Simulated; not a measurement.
# YO, r2SCAN: a self-consistent calculation at fixed positions

Program: an electronic-structure code (development build), plane waves with its own PAW datasets. The system is an isolated atom, molecule or cluster in a periodic box.

## Input

Lengths are in Å, energies in eV and positions fractional. Keys for the starting density, mixing and convergence are left out.

```yaml
crystal:
  lattice:
    - [10.802044, 0.0, 0.0]
    - [0.0, 11.143088, 0.0]
    - [0.0, 0.0, 12.923937]
  atoms:
    - { symbol: "Y", position: [0.897955, 0.09543, 0.10492] }
    - { symbol: O, position: [0.796957, 0.25479, 0.294531] }
kpoints:
  mp_grid: { grid: [1, 1, 1], shift: [0.0, 0.0, 0.0] }
magnetization:
  spin_polarized: false
scf:
  occupations: { method: fermi_dirac }
  lower_state_search: "off"
hamiltonian:
  pseudopotentials: { kind: paw }
  xc: r2scan
basis:
  ecutwfc: 500
```

## Result

- Free energy: -4419.3334 eV per cell, -2209.6667 eV per atom (its zero depends on the PAW datasets)
- Energy extrapolated to zero smearing: -4419.1930 eV per cell
- Valence electrons: 17
- k-points at the start of the run: 1
- Spin: not polarised

Electrons near each atom are the smooth valence density's integral over a sphere (radii in Å: Y 1.40, O 0.95). The spheres may overlap, only waves up to 11 Å⁻¹ are summed, and the values aren't ionic charges.

| Atom | Electrons |
|---|---|
| Y 1 | 8.45 |
| O 2 | 5.22 |

Long-wave Fourier components of the smooth valence density, as its integral over the cell times exp(-iG·r), in electrons:

| h k l | d, Å | Re | Im |
|---|---|---|---|
| 0 0 1 | 12.924 | 6.07 | -12.2 |
| 0 1 0 | 11.143 | 7.83 | -11.8 |
| 1 0 0 | 10.802 | 9.58 | 11.8 |
| 0 1 1 | 8.439 | -3.04 | -6.91 |
| 0 1 -1 | 8.439 | 15.2 | 2.07 |
| 1 0 1 | 8.288 | 14.4 | -3.52 |
| 1 0 -1 | 8.288 | -3.72 | 8.96 |
| 1 1 0 | 7.756 | 14.8 | -1.59 |
| 1 -1 0 | 7.756 | -2.99 | 10.2 |
| 1 1 1 | 6.650 | 3.62 | -9.94 |
| 1 1 -1 | 6.650 | 6.86 | 11.5 |
| 1 -1 1 | 6.650 | 10.3 | 9.86 |
| 1 -1 -1 | 6.650 | -2.68 | 2.19 |
| 0 0 2 | 6.462 | -2.91 | -5.12 |

This state isn't known to be the ground state.
